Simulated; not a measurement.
# Mg2Sb2, PBE: a self-consistent calculation at fixed positions

Program: an electronic-structure code (development build), plane waves with its own PAW datasets. The cell is a known structure type with other elements put in, then strained and with its atoms displaced. It was generated, and needn't be a real material.

## Input

Lengths are in Å, energies in eV and positions fractional. Keys for the starting density, mixing and convergence are left out.

```yaml
crystal:
  lattice:
    - [4.663145, -0.0222, 0.017315]
    - [-0.0222, 4.729616, -0.072974]
    - [0.016604, -0.069979, 4.537442]
  atoms:
    - { symbol: Mg, position: [0.995416, 0.561456, 0.452662] }
    - { symbol: Mg, position: [0.542627, 0.023965, 0.455467] }
    - { symbol: Sb, position: [0.00602, 0.063774, 0.040169] }
    - { symbol: Sb, position: [0.439832, 0.547966, 0.995444] }
kpoints:
  mp_grid: { grid: [4, 4, 4], shift: [0.0, 0.5, 0.5] }
magnetization:
  spin_polarized: false
scf:
  occupations: { method: fermi_dirac, width: 0.0288 }
  lower_state_search: "off"
hamiltonian:
  pseudopotentials: { kind: paw }
  xc: pbe
basis:
  ecutwfc: 420
```

## Result

- Free energy: -16816.7324 eV per cell, -4204.1831 eV per atom (its zero depends on the PAW datasets)
- Energy extrapolated to zero smearing: -16816.7294 eV per cell
- Valence electrons: 50
- k-points at the start of the run: 32
- Spin: not polarised

Electrons near each atom are the smooth valence density's integral over a sphere (radii in Å: Mg 1.40, Sb 1.40). The spheres may overlap, only waves up to 11 Å⁻¹ are summed, and the values aren't ionic charges.

| Atom | Electrons |
|---|---|
| Mg 1 | 8.84 |
| Mg 2 | 8.83 |
| Sb 3 | 13.09 |
| Sb 4 | 13.07 |

Long-wave Fourier components of the smooth valence density, as its integral over the cell times exp(-iG·r), in electrons:

| h k l | d, Å | Re | Im |
|---|---|---|---|
| 0 1 0 | 4.728 | 0.12 | 0.81 |
| 1 0 0 | 4.663 | 1.12 | -2.30 |
| 0 0 1 | 4.536 | 6.98 | -7.30 |
| 1 -1 0 | 3.335 | 2.48 | 7.43 |
| 0 1 -1 | 3.325 | -0.57 | 0.12 |
| 1 1 0 | 3.305 | 4.68 | 2.23 |
| 1 0 1 | 3.263 | 0.77 | -8.72 |
| 1 0 -1 | 3.240 | -0.47 | -3.06 |
| 0 1 1 | 3.224 | -1.55 | -4.77 |
| 1 -1 1 | 2.722 | 26.0 | 11.7 |
| 1 1 -1 | 2.692 | 26.3 | -9.51 |
| 1 -1 -1 | 2.653 | 25.5 | 7.51 |
| 1 1 1 | 2.650 | 27.2 | -5.50 |
| 0 2 0 | 2.364 | 21.3 | -15.4 |

This state isn't known to be the ground state.
